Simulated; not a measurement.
# HoGa3, PBE: a self-consistent calculation at fixed positions

Program: an electronic-structure code (development build), plane waves with its own PAW datasets. The cell is strained, with displaced atoms. It was generated, and needn't be a real material.

## Input

Lengths are in Å, energies in eV and positions fractional. Keys for the starting density, mixing and convergence are left out.

```yaml
crystal:
  lattice:
    - [4.14135, 0.083697, 0.133616]
    - [0.083697, 4.402957, 0.005023]
    - [0.133616, 0.005023, 4.264597]
  atoms:
    - { symbol: Ho, position: [0.996615, 0.003352, 0.95372] }
    - { symbol: Ga, position: [0.983918, 0.499661, 0.519168] }
    - { symbol: Ga, position: [0.510548, 0.984887, 0.486273] }
    - { symbol: Ga, position: [0.492701, 0.480521, 0.016064] }
kpoints:
  mp_grid: { grid: [4, 4, 4], shift: [0.0, 0.0, 0.5] }
magnetization:
  spin_polarized: false
scf:
  occupations: { method: fermi_dirac }
  lower_state_search: "off"
hamiltonian:
  pseudopotentials: { kind: paw }
  xc: pbe
basis:
  ecutwfc: 420
```

## Result

- Free energy: -22667.8174 eV per cell, -5666.9543 eV per atom (its zero depends on the PAW datasets)
- Energy extrapolated to zero smearing: -22667.4950 eV per cell
- Valence electrons: 60
- k-points at the start of the run: 32
- Spin: not polarised

Electrons near each atom are the smooth valence density's integral over a sphere (radii in Å: Ho 1.40, Ga 1.40). The spheres may overlap, only waves up to 11 Å⁻¹ are summed, and the values aren't ionic charges.

| Atom | Electrons |
|---|---|
| Ho 1 | 19.10 |
| Ga 2 | 11.97 |
| Ga 3 | 12.01 |
| Ga 4 | 11.96 |

Long-wave Fourier components of the smooth valence density, as its integral over the cell times exp(-iG·r), in electrons:

| h k l | d, Å | Re | Im |
|---|---|---|---|
| 0 1 0 | 4.400 | 6.02 | -0.68 |
| 0 0 1 | 4.258 | 5.22 | 4.05 |
| 1 0 0 | 4.133 | 5.73 | 1.62 |
| 1 1 0 | 3.073 | 4.49 | 0.34 |
| 1 0 1 | 3.064 | 3.89 | 5.11 |
| 0 1 1 | 3.061 | 4.13 | 0.72 |
| 0 1 -1 | 3.059 | 4.02 | -5.22 |
| 1 -1 0 | 2.955 | 4.49 | 0.44 |
| 1 0 -1 | 2.876 | 3.96 | -8.09 |
| 1 1 1 | 2.550 | 36.0 | 4.77 |
| 1 -1 1 | 2.481 | 35.1 | 1.59 |
| 1 1 -1 | 2.438 | 34.4 | 0.16 |
| 1 -1 -1 | 2.378 | 33.9 | -2.77 |
| 0 2 0 | 2.200 | 32.3 | 2.80 |

This state isn't known to be the ground state.
